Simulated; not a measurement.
# Ba2WO6Pb, HSE06: a self-consistent calculation at fixed positions

Program: an electronic-structure code (development build), plane waves with its own PAW datasets. The cell is a known structure type with other elements put in, at an estimated volume. It was generated, and needn't be a real material.

## Input

Lengths are in Å, energies in eV and positions fractional. Keys for the starting density, mixing and convergence are left out.

```yaml
crystal:
  lattice:
    - [0.0, 4.211888, 4.211888]
    - [4.211888, 0.0, 4.211888]
    - [4.211888, 4.211888, 0.0]
  atoms:
    - { symbol: Ba, position: [0.25, 0.25, 0.25] }
    - { symbol: Ba, position: [0.75, 0.75, 0.75] }
    - { symbol: W, position: [0.0, 0.0, 0.0] }
    - { symbol: O, position: [0.7682, 0.2318, 0.2318] }
    - { symbol: O, position: [0.2318, 0.7682, 0.2318] }
    - { symbol: O, position: [0.2318, 0.7682, 0.7682] }
    - { symbol: O, position: [0.7682, 0.2318, 0.7682] }
    - { symbol: O, position: [0.2318, 0.2318, 0.7682] }
    - { symbol: O, position: [0.7682, 0.7682, 0.2318] }
    - { symbol: Pb, position: [0.5, 0.5, 0.5] }
kpoints:
  mp_grid: { grid: [2, 2, 2], shift: [0, 0, 0] }
magnetization:
  spin_polarized: false
scf:
  occupations: { method: methfessel_paxton, width: 0.0587 }
hamiltonian:
  pseudopotentials: { kind: paw }
  xc: hse06
basis:
  ecutwfc: 420
```

## Result

The hybrid ran on the mesh above. Its free energy and density were then corrected to a 4×4×4 mesh, by adding the change that a PBE run showed between the two meshes.

- Free energy: -37614.2286 eV per cell, -3761.4229 eV per atom (its zero depends on the PAW datasets)
- Valence electrons: 84
- k-points at the start of the run: 3
- Spin: not polarised

Electrons near each atom are the smooth valence density's integral over a sphere (radii in Å: Ba 1.40, W 1.40, O 0.95, Pb 1.40). The spheres may overlap, only waves up to 11 Å⁻¹ are summed, and the values aren't ionic charges.

| Atom | Electrons |
|---|---|
| Ba 1 | 7.33 |
| Ba 2 | 7.33 |
| W 3 | 13.16 |
| O 4 | 5.77 |
| O 5 | 5.77 |
| O 6 | 5.77 |
| O 7 | 5.77 |
| O 8 | 5.77 |
| O 9 | 5.77 |
| Pb 10 | 12.29 |

Long-wave Fourier components of the smooth valence density, as its integral over the cell times exp(-iG·r), in electrons:

| h k l | d, Å | Re | Im |
|---|---|---|---|
| 0 0 1 | 4.864 | 3.42 | 0.00 |
| 0 1 0 | 4.864 | 3.42 | 0.00 |
| 1 0 0 | 4.864 | 3.42 | 0.00 |
| 1 1 1 | 4.864 | 3.42 | 0.00 |
| 0 1 1 | 4.212 | 19.3 | 0.00 |
| 1 0 1 | 4.212 | 19.3 | 0.00 |
| 1 1 0 | 4.212 | 19.3 | 0.00 |
| 0 1 -1 | 2.978 | 12.6 | 0.00 |
| 1 0 -1 | 2.978 | 12.6 | 0.00 |
| 1 1 2 | 2.978 | 12.6 | 0.00 |
| 1 2 1 | 2.978 | 12.6 | 0.00 |
| 1 -1 0 | 2.978 | 12.6 | 0.00 |
| 2 1 1 | 2.978 | 12.6 | 0.00 |
| 0 1 2 | 2.540 | -1.43 | 0.00 |

This state isn't known to be the ground state.
